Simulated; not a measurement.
# IrSi3LaB, PBE: a self-consistent calculation at fixed positions

Program: an electronic-structure code (development build), plane waves with its own PAW datasets. The cell is a crystal's, with a point defect. It was generated, and needn't be a real material.

## Input

Lengths are in Å, energies in eV and positions fractional. Keys for the starting density, mixing and convergence are left out.

```yaml
crystal:
  lattice:
    - [0.006927, 4.454069, -0.003591]
    - [4.472075, 0.006927, -0.01863]
    - [2.260902, 2.234623, -5.116695]
  atoms:
    - { symbol: Ir, position: [0.988286, 0.965418, 0.016882] }
    - { symbol: Si, position: [0.739456, 0.763327, 0.47641] }
    - { symbol: Si, position: [0.640707, 0.104702, 0.801012] }
    - { symbol: Si, position: [0.112887, 0.604298, 0.765708] }
    - { symbol: La, position: [0.323352, 0.329799, 0.331978] }
    - { symbol: B, position: [0.757056, 0.725475, 0.762513] }
kpoints:
  mp_grid: { grid: [5, 5, 4], shift: [0.5, 0.0, 0.5] }
magnetization:
  spin_polarized: false
scf:
  occupations: { method: gaussian, width: 0.0108 }
  lower_state_search: "off"
hamiltonian:
  pseudopotentials: { kind: paw }
  xc: pbe
basis:
  ecutwfc: 420
```

## Result

- Free energy: -20248.3205 eV per cell, -3374.7201 eV per atom (its zero depends on the PAW datasets)
- Energy extrapolated to zero smearing: -20248.3205 eV per cell
- Valence electrons: 43
- k-points at the start of the run: 50
- Spin: not polarised

Electrons near each atom are the smooth valence density's integral over a sphere (radii in Å: Ir 1.40, Si 1.40, La 1.40, B 1.15). The spheres may overlap, only waves up to 11 Å⁻¹ are summed, and the values aren't ionic charges.

| Atom | Electrons |
|---|---|
| Ir 1 | 16.13 |
| Si 2 | 4.02 |
| Si 3 | 3.80 |
| Si 4 | 3.94 |
| La 5 | 8.21 |
| B 6 | 3.73 |

Long-wave Fourier components of the smooth valence density, as its integral over the cell times exp(-iG·r), in electrons:

| h k l | d, Å | Re | Im |
|---|---|---|---|
| 0 0 1 | 5.105 | 8.99 | -0.94 |
| 0 1 1 | 4.109 | 7.71 | 4.03 |
| 1 0 1 | 4.085 | 7.16 | 3.55 |
| 0 1 0 | 4.084 | 9.24 | 1.48 |
| 1 0 0 | 4.080 | 10.1 | -0.15 |
| 1 1 1 | 3.161 | 13.5 | 1.05 |
| 1 -1 0 | 3.151 | 15.1 | -1.11 |
| 0 1 2 | 2.719 | 12.4 | -0.31 |
| 1 0 2 | 2.707 | 11.0 | -1.74 |
| 1 0 -1 | 2.702 | 13.2 | 1.04 |
| 0 1 -1 | 2.698 | 13.0 | 2.33 |
| 1 1 2 | 2.696 | 7.82 | -3.97 |
| 1 -1 -1 | 2.687 | 6.03 | 2.58 |
| 1 1 0 | 2.679 | 4.37 | 6.38 |

This state isn't known to be the ground state.
